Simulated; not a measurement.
# Co4Pb2, a composed functional: a self-consistent calculation at fixed positions

Program: an electronic-structure code (development build), plane waves with its own PAW datasets. The cell is a known structure type with other elements put in, at an estimated volume. It was generated, and needn't be a real material.

## Input

Lengths are in Å, energies in eV and positions fractional. Keys for the starting density, mixing and convergence are left out.

```yaml
crystal:
  lattice:
    - [-3.050232, 3.050232, 2.566436]
    - [3.050232, -3.050232, 2.566436]
    - [3.050232, 3.050232, -2.566436]
  atoms:
    - { symbol: Co, position: [0.417, 0.417, 0.334] }
    - { symbol: Co, position: [0.583, 0.917, 0.0] }
    - { symbol: Co, position: [0.083, 0.083, 0.666] }
    - { symbol: Co, position: [0.917, 0.583, 0.0] }
    - { symbol: Pb, position: [0.0, 0.5, 0.5] }
    - { symbol: Pb, position: [0.5, 0.0, 0.5] }
kpoints:
  mp_grid: { grid: [3, 3, 3], shift: [0, 0, 0] }
magnetization:
  spin_polarized: false
scf:
  occupations: { method: fermi_dirac, width: 0.0783 }
hamiltonian:
  pseudopotentials: { kind: paw }
  xc:
    exchange: pbe
    correlation: pbe
    exx: { coeff: 0.354, omega: 0.333 }
basis:
  ecutwfc: 420
```

## Result

The hybrid ran on the mesh above. Its free energy and density were then corrected to a 5×5×4 mesh, by adding the change that a PBE run showed between the two meshes.

- Free energy: -44305.0283 eV per cell, -7384.1714 eV per atom (its zero depends on the PAW datasets)
- Valence electrons: 96
- k-points at the start of the run: 6
- Spin: not polarised

Electrons near each atom are the smooth valence density's integral over a sphere (radii in Å: Co 1.39, Pb 1.40). The spheres may overlap, only waves up to 11 Å⁻¹ are summed, and the values aren't ionic charges.

| Atom | Electrons |
|---|---|
| Co 1 | 16.55 |
| Co 2 | 16.55 |
| Co 3 | 16.55 |
| Co 4 | 16.55 |
| Pb 5 | 12.63 |
| Pb 6 | 12.63 |

Long-wave Fourier components of the smooth valence density, as its integral over the cell times exp(-iG·r), in electrons:

| h k l | d, Å | Re | Im |
|---|---|---|---|
| 0 0 1 | 4.314 | -5.63 | 0.00 |
| 1 -1 0 | 4.314 | -5.63 | 0.00 |
| 1 -1 1 | 3.050 | -10.6 | 0.00 |
| 1 -1 -1 | 3.050 | -10.6 | 0.00 |
| 1 1 -1 | 2.566 | -33.9 | 0.00 |
| 0 1 1 | 2.409 | 0.00 | 33.2 |
| 0 1 -2 | 2.409 | 0.00 | 33.2 |
| 1 0 1 | 2.409 | 0.00 | 33.2 |
| 1 0 -2 | 2.409 | 0.00 | 33.2 |
| 1 -2 0 | 2.409 | 0.00 | 33.2 |
| 1 -2 1 | 2.409 | 0.00 | 33.2 |
| 2 -1 0 | 2.409 | 0.00 | -33.2 |
| 2 -1 -1 | 2.409 | 0.00 | -33.2 |
| 0 2 -1 | 2.206 | -20.3 | 0.00 |

This state isn't known to be the ground state.
